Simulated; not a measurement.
# P2Pd2Ni, PBEsol: a self-consistent calculation at fixed positions

Program: an electronic-structure code (development build), plane waves with its own PAW datasets. The cell is a known structure type with other elements put in, at an estimated volume. It was generated, and needn't be a real material.

## Input

Lengths are in Å, energies in eV and positions fractional. Keys for the starting density, mixing and convergence are left out.

```yaml
crystal:
  lattice:
    - [0.0, 3.890387, 0.0]
    - [3.890387, 0.0, 0.0]
    - [1.945193, 1.945193, -4.457754]
  atoms:
    - { symbol: P, position: [0.386, 0.386, 0.228] }
    - { symbol: P, position: [0.614, 0.614, 0.772] }
    - { symbol: Pd, position: [0.75, 0.25, 0.5] }
    - { symbol: Pd, position: [0.25, 0.75, 0.5] }
    - { symbol: Ni, position: [0.0, 0.0, 0.0] }
kpoints:
  mp_grid: { grid: [5, 5, 4], shift: [0.5, 0.5, 0.5] }
magnetization:
  spin_polarized: false
scf:
  occupations: { method: fermi_dirac }
  lower_state_search: "off"
hamiltonian:
  pseudopotentials: { kind: paw }
  xc: pbesol
basis:
  ecutwfc: 420
```

## Result

- Free energy: -21098.5862 eV per cell, -4219.7172 eV per atom (its zero depends on the PAW datasets)
- Energy extrapolated to zero smearing: -21098.5511 eV per cell
- Valence electrons: 64
- k-points at the start of the run: 30
- Spin: not polarised

Electrons near each atom are the smooth valence density's integral over a sphere (radii in Å: P 1.39, Pd 1.40, Ni 1.38). The spheres may overlap, only waves up to 11 Å⁻¹ are summed, and the values aren't ionic charges.

| Atom | Electrons |
|---|---|
| P 1 | 5.48 |
| P 2 | 5.48 |
| Pd 3 | 17.91 |
| Pd 4 | 17.91 |
| Ni 5 | 17.25 |

Long-wave Fourier components of the smooth valence density, as its integral over the cell times exp(-iG·r), in electrons:

| h k l | d, Å | Re | Im |
|---|---|---|---|
| 0 0 1 | 4.458 | -12.5 | 0.00 |
| 0 1 0 | 3.566 | 11.0 | 0.00 |
| 0 1 1 | 3.566 | 11.0 | 0.00 |
| 1 0 0 | 3.566 | 11.0 | 0.00 |
| 1 0 1 | 3.566 | 11.0 | 0.00 |
| 1 1 1 | 2.751 | -5.77 | 0.00 |
| 1 -1 0 | 2.751 | -5.77 | 0.00 |
| 0 1 2 | 2.362 | 12.8 | 0.00 |
| 0 1 -1 | 2.362 | 12.8 | 0.00 |
| 1 0 2 | 2.362 | 12.8 | 0.00 |
| 1 0 -1 | 2.362 | 12.8 | 0.00 |
| 1 1 2 | 2.341 | 30.3 | 0.00 |
| 1 1 0 | 2.341 | 30.3 | 0.00 |
| 1 -1 1 | 2.341 | 30.3 | 0.00 |

This state isn't known to be the ground state.
